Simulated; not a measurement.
# Ce2Cl2O4H4, PBE: a self-consistent calculation at fixed positions

Program: an electronic-structure code (development build), plane waves with its own PAW datasets. The cell is a known structure type with other elements put in, then strained and with its atoms displaced. It was generated, and needn't be a real material.

## Input

Lengths are in Å, energies in eV and positions fractional. Keys for the starting density, mixing and convergence are left out.

```yaml
crystal:
  lattice:
    - [6.178777, -0.007613, 0.074551]
    - [-0.004674, 3.925759, -0.013251]
    - [-2.460519, -0.018736, 6.420475]
  atoms:
    - { symbol: Ce, position: [0.305827, 0.261505, 0.13026] }
    - { symbol: Ce, position: [0.690077, 0.752572, 0.873544] }
    - { symbol: Cl, position: [0.247441, 0.758576, 0.440147] }
    - { symbol: Cl, position: [0.758419, 0.257684, 0.571212] }
    - { symbol: O, position: [0.089606, 0.759498, 0.909461] }
    - { symbol: O, position: [0.900273, 0.244126, 0.079153] }
    - { symbol: O, position: [0.561191, 0.752613, 0.163172] }
    - { symbol: O, position: [0.434949, 0.243358, 0.836367] }
    - { symbol: H, position: [0.065649, 0.745311, 0.75693] }
    - { symbol: H, position: [0.936331, 0.260286, 0.234882] }
    - { symbol: H, position: [0.678251, 0.750243, 0.311883] }
    - { symbol: H, position: [0.321654, 0.242611, 0.695563] }
kpoints:
  mp_grid: { grid: [3, 5, 3], shift: [0.0, 0.0, 0.0] }
magnetization:
  spin_polarized: false
scf:
  occupations: { method: fermi_dirac, width: 0.0569 }
  lower_state_search: "off"
hamiltonian:
  pseudopotentials: { kind: paw }
  xc: pbe
basis:
  ecutwfc: 420
```

## Result

- Free energy: -17656.9817 eV per cell, -1471.4151 eV per atom (its zero depends on the PAW datasets)
- Energy extrapolated to zero smearing: -17656.8271 eV per cell
- Valence electrons: 66
- k-points at the start of the run: 23
- Spin: not polarised

Electrons near each atom are the smooth valence density's integral over a sphere (radii in Å: Ce 1.40, Cl 1.28, O 0.95, H 0.66). The spheres may overlap, only waves up to 11 Å⁻¹ are summed, and the values aren't ionic charges.

| Atom | Electrons |
|---|---|
| Ce 1 | 9.29 |
| Ce 2 | 9.31 |
| Cl 3 | 6.24 |
| Cl 4 | 6.24 |
| O 5 | 5.83 |
| O 6 | 5.83 |
| O 7 | 5.83 |
| O 8 | 5.87 |
| H 9 | 0.95 |
| H 10 | 0.93 |
| H 11 | 0.90 |
| H 12 | 1.02 |

Long-wave Fourier components of the smooth valence density, as its integral over the cell times exp(-iG·r), in electrons:

| h k l | d, Å | Re | Im |
|---|---|---|---|
| 0 0 1 | 6.450 | 17.1 | 0.65 |
| 1 0 0 | 5.796 | -6.21 | 0.07 |
| 1 0 -1 | 5.325 | 5.71 | 0.12 |
| 0 1 0 | 3.926 | 0.43 | 0.00 |
| 1 0 1 | 3.718 | -4.99 | 0.84 |
| 0 1 -1 | 3.363 | 1.60 | -0.63 |
| 1 0 -2 | 3.355 | 4.44 | 0.23 |
| 0 1 1 | 3.343 | -0.98 | 0.17 |
| 1 -1 0 | 3.257 | 0.96 | 0.05 |
| 1 1 0 | 3.243 | -0.61 | -0.25 |
| 0 0 2 | 3.225 | 3.16 | -0.05 |
| 1 1 -1 | 3.162 | -0.55 | 0.40 |
| 1 -1 -1 | 3.158 | 0.19 | 1.05 |
| 2 0 -1 | 3.071 | 5.11 | -0.17 |

This state isn't known to be the ground state.
